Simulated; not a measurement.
# Si15, a composed functional: a self-consistent calculation at fixed positions

Program: an electronic-structure code (development build), plane waves with its own PAW datasets. The cell is a known structure type with other elements put in, at an estimated volume. It was generated, and needn't be a real material.

## Input

Lengths are in Å, energies in eV and positions fractional. Keys for the starting density, mixing and convergence are left out.

```yaml
crystal:
  lattice:
    - [3.785217, 2.185398, 5.447357]
    - [-3.785217, 2.185398, 5.447357]
    - [0.0, -4.370796, 5.447357]
  atoms:
    - { symbol: Si, position: [0.5, 0.5, 0.5] }
    - { symbol: Si, position: [0.8039, 0.3161, 0.8039] }
    - { symbol: Si, position: [0.8039, 0.8039, 0.3161] }
    - { symbol: Si, position: [0.3161, 0.8039, 0.8039] }
    - { symbol: Si, position: [0.1961, 0.6839, 0.1961] }
    - { symbol: Si, position: [0.6839, 0.1961, 0.1961] }
    - { symbol: Si, position: [0.1961, 0.1961, 0.6839] }
    - { symbol: Si, position: [0.006, 0.3295, 0.006] }
    - { symbol: Si, position: [0.006, 0.006, 0.3295] }
    - { symbol: Si, position: [0.3295, 0.006, 0.006] }
    - { symbol: Si, position: [0.994, 0.6705, 0.994] }
    - { symbol: Si, position: [0.6705, 0.994, 0.994] }
    - { symbol: Si, position: [0.994, 0.994, 0.6705] }
    - { symbol: Si, position: [0.6192, 0.6192, 0.6192] }
    - { symbol: Si, position: [0.3808, 0.3808, 0.3808] }
kpoints:
  mp_grid: { grid: [3, 3, 3], shift: [0.0, 0.0, 0.0] }
magnetization:
  spin_polarized: false
scf:
  occupations: { method: fermi_dirac }
  lower_state_search: "off"
hamiltonian:
  pseudopotentials: { kind: paw }
  xc: { exchange: { rpbe: 0.55, rpw86: 0.45 }, correlation: pbesol }
basis:
  ecutwfc: 420
```

## Result

- Free energy: -9661.1406 eV per cell, -644.0760 eV per atom (its zero depends on the PAW datasets)
- Energy extrapolated to zero smearing: -9661.0214 eV per cell
- Valence electrons: 60
- k-points at the start of the run: 6
- Spin: not polarised

Electrons near each atom are the smooth valence density's integral over a sphere (radii in Å: Si 1.40). The spheres may overlap, only waves up to 11 Å⁻¹ are summed, and the values aren't ionic charges.

| Atom | Electrons |
|---|---|
| Si 1 | 3.94 |
| Si 2 | 3.88 |
| Si 3 | 3.88 |
| Si 4 | 3.88 |
| Si 5 | 3.88 |
| Si 6 | 3.88 |
| Si 7 | 3.88 |
| Si 8 | 3.70 |
| Si 9 | 3.70 |
| Si 10 | 3.70 |
| Si 11 | 3.70 |
| Si 12 | 3.70 |
| Si 13 | 3.70 |
| Si 14 | 4.34 |
| Si 15 | 4.34 |

Long-wave Fourier components of the smooth valence density, as its integral over the cell times exp(-iG·r), in electrons:

| h k l | d, Å | Re | Im |
|---|---|---|---|
| 0 0 1 | 6.085 | 3.13 | 0.00 |
| 0 1 0 | 6.085 | 3.13 | 0.00 |
| 1 0 0 | 6.085 | 3.13 | 0.00 |
| 1 1 1 | 5.447 | 6.24 | 0.00 |
| 0 1 1 | 5.114 | 6.39 | 0.00 |
| 1 0 1 | 5.114 | 6.39 | 0.00 |
| 1 1 0 | 5.114 | 6.39 | 0.00 |
| 0 1 -1 | 3.785 | 2.30 | 0.00 |
| 1 0 -1 | 3.785 | 2.30 | 0.00 |
| 1 -1 0 | 3.785 | 2.30 | 0.00 |
| 1 1 2 | 3.467 | -7.14 | 0.00 |
| 1 2 1 | 3.467 | -7.14 | 0.00 |
| 2 1 1 | 3.467 | -7.14 | 0.00 |
| 1 1 -1 | 3.214 | -9.67 | 0.00 |

This state isn't known to be the ground state.
